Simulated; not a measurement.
# Rb2F2, PBE: a self-consistent calculation at fixed positions

Program: an electronic-structure code (development build), plane waves with its own PAW datasets. The cell is strained, with displaced atoms. It was generated, and needn't be a real material.

## Input

Lengths are in Å, energies in eV and positions fractional. Keys for the starting density, mixing and convergence are left out.

```yaml
crystal:
  lattice:
    - [-2.80115, 0.009379, 2.789172]
    - [2.724293, -0.021999, 2.712315]
    - [-0.031378, 5.586906, -0.01262]
  atoms:
    - { symbol: Rb, position: [0.998356, 0.001811, 0.970883] }
    - { symbol: Rb, position: [0.553566, 0.619328, 0.532424] }
    - { symbol: F, position: [0.998385, 0.937682, 0.474012] }
    - { symbol: F, position: [0.584137, 0.554066, 0.996207] }
kpoints:
  mp_grid: { grid: [5, 5, 3], shift: [0.0, 0.0, 0.0] }
magnetization:
  spin_polarized: false
scf:
  occupations: { method: fermi_dirac }
  lower_state_search: "off"
hamiltonian:
  pseudopotentials: { kind: paw }
  xc: pbe
basis:
  ecutwfc: 420
```

## Result

- Free energy: -8155.3206 eV per cell, -2038.8302 eV per atom (its zero depends on the PAW datasets)
- Energy extrapolated to zero smearing: -8155.3206 eV per cell
- Valence electrons: 32
- k-points at the start of the run: 38
- Spin: not polarised

Electrons near each atom are the smooth valence density's integral over a sphere (radii in Å: Rb 1.40, F 0.96). The spheres may overlap, only waves up to 11 Å⁻¹ are summed, and the values aren't ionic charges.

| Atom | Electrons |
|---|---|
| Rb 1 | 7.54 |
| Rb 2 | 7.63 |
| F 3 | 6.74 |
| F 4 | 6.71 |

Long-wave Fourier components of the smooth valence density, as the integral over the cell of the density times exp(-iG·r), in electrons:

| h k l | d, Å | Re | Im |
|---|---|---|---|
| 0 0 1 | 5.587 | 0.11 | 1.71 |
| 1 0 0 | 3.953 | 1.15 | 5.09 |
| 0 1 0 | 3.844 | 1.29 | 8.09 |
| 1 0 1 | 3.234 | -2.35 | 0.33 |
| 1 0 -1 | 3.220 | -1.62 | 2.55 |
| 0 1 -1 | 3.184 | -2.68 | -2.47 |
| 0 1 1 | 3.150 | -3.33 | -4.12 |
| 0 0 2 | 2.793 | 17.5 | 1.83 |
| 1 -1 0 | 2.762 | 17.4 | -1.39 |
| 1 1 0 | 2.750 | 13.8 | -5.30 |
| 1 -1 1 | 2.487 | 0.04 | 0.27 |
| 1 1 -1 | 2.472 | -0.66 | -3.22 |
| 1 -1 -1 | 2.465 | 1.12 | -0.81 |
| 1 1 1 | 2.462 | 1.25 | -2.77 |

This state isn't known to be the ground state.
